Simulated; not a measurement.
# Ta5As4, PBE: a self-consistent calculation at fixed positions

Program: an electronic-structure code (development build), plane waves with its own PAW datasets. The cell matches entry 8104117 of the Crystallography Open Database, at 1.048 times its volume per atom.

## Input

Lengths are in Å, energies in eV and positions fractional. Keys for the starting density, mixing and convergence are left out.

```yaml
crystal:
  lattice:
    - [0.0, 0.0, 3.483239]
    - [4.975367, -4.975367, 1.74162]
    - [4.975367, 4.975367, -1.74162]
  atoms:
    - { symbol: Ta, position: [0.0, 0.0, 0.0] }
    - { symbol: As, position: [0.284, 0.7678, 0.3358] }
    - { symbol: As, position: [0.0518, 0.6642, 0.7678] }
    - { symbol: As, position: [0.716, 0.2322, 0.6642] }
    - { symbol: As, position: [0.9482, 0.3358, 0.2322] }
    - { symbol: Ta, position: [0.3682, 0.9368, 0.6732] }
    - { symbol: Ta, position: [0.305, 0.3268, 0.9368] }
    - { symbol: Ta, position: [0.6318, 0.0632, 0.3268] }
    - { symbol: Ta, position: [0.695, 0.6732, 0.0632] }
kpoints:
  mp_grid: { grid: [6, 3, 3], shift: [0.0, 0.5, 0.5] }
magnetization:
  spin_polarized: false
scf:
  occupations: { method: fermi_dirac }
  lower_state_search: "off"
hamiltonian:
  pseudopotentials: { kind: paw }
  xc: pbe
basis:
  ecutwfc: 420
```

## Result

- Free energy: -69090.4804 eV per cell, -7676.7200 eV per atom (its zero depends on the PAW datasets)
- Energy extrapolated to zero smearing: -69090.4196 eV per cell
- Valence electrons: 125
- k-points at the start of the run: 28
- Spin: not polarised

Electrons near each atom are the smooth valence density's integral over a sphere (radii in Å: Ta 1.40, As 1.40). The spheres may overlap, only waves up to 11 Å⁻¹ are summed, and the values aren't ionic charges.

| Atom | Electrons |
|---|---|
| Ta 1 | 11.31 |
| As 2 | 14.32 |
| As 3 | 14.32 |
| As 4 | 14.32 |
| As 5 | 14.32 |
| Ta 6 | 11.24 |
| Ta 7 | 11.24 |
| Ta 8 | 11.24 |
| Ta 9 | 11.24 |

Long-wave Fourier components of the smooth valence density, as its integral over the cell times exp(-iG·r), in electrons:

| h k l | d, Å | Re | Im |
|---|---|---|---|
| 0 0 1 | 7.036 | 10.6 | 0.00 |
| 0 1 0 | 7.036 | 10.6 | 0.00 |
| 0 1 1 | 4.975 | -9.86 | 0.00 |
| 0 1 -1 | 4.975 | -9.86 | 0.00 |
| 0 0 2 | 3.518 | -22.1 | 0.00 |
| 0 2 0 | 3.518 | -22.1 | 0.00 |
| 1 0 -1 | 3.288 | 8.13 | 0.00 |
| 1 1 0 | 3.288 | 8.13 | 0.00 |
| 1 1 -1 | 3.288 | 8.14 | 0.00 |
| 1 0 0 | 3.288 | 8.13 | 0.00 |
| 0 1 2 | 3.147 | -4.49 | 0.00 |
| 0 1 -2 | 3.147 | 13.5 | 0.00 |
| 0 2 1 | 3.147 | 13.5 | 0.00 |
| 0 2 -1 | 3.147 | -4.49 | 0.00 |

This state isn't known to be the ground state.
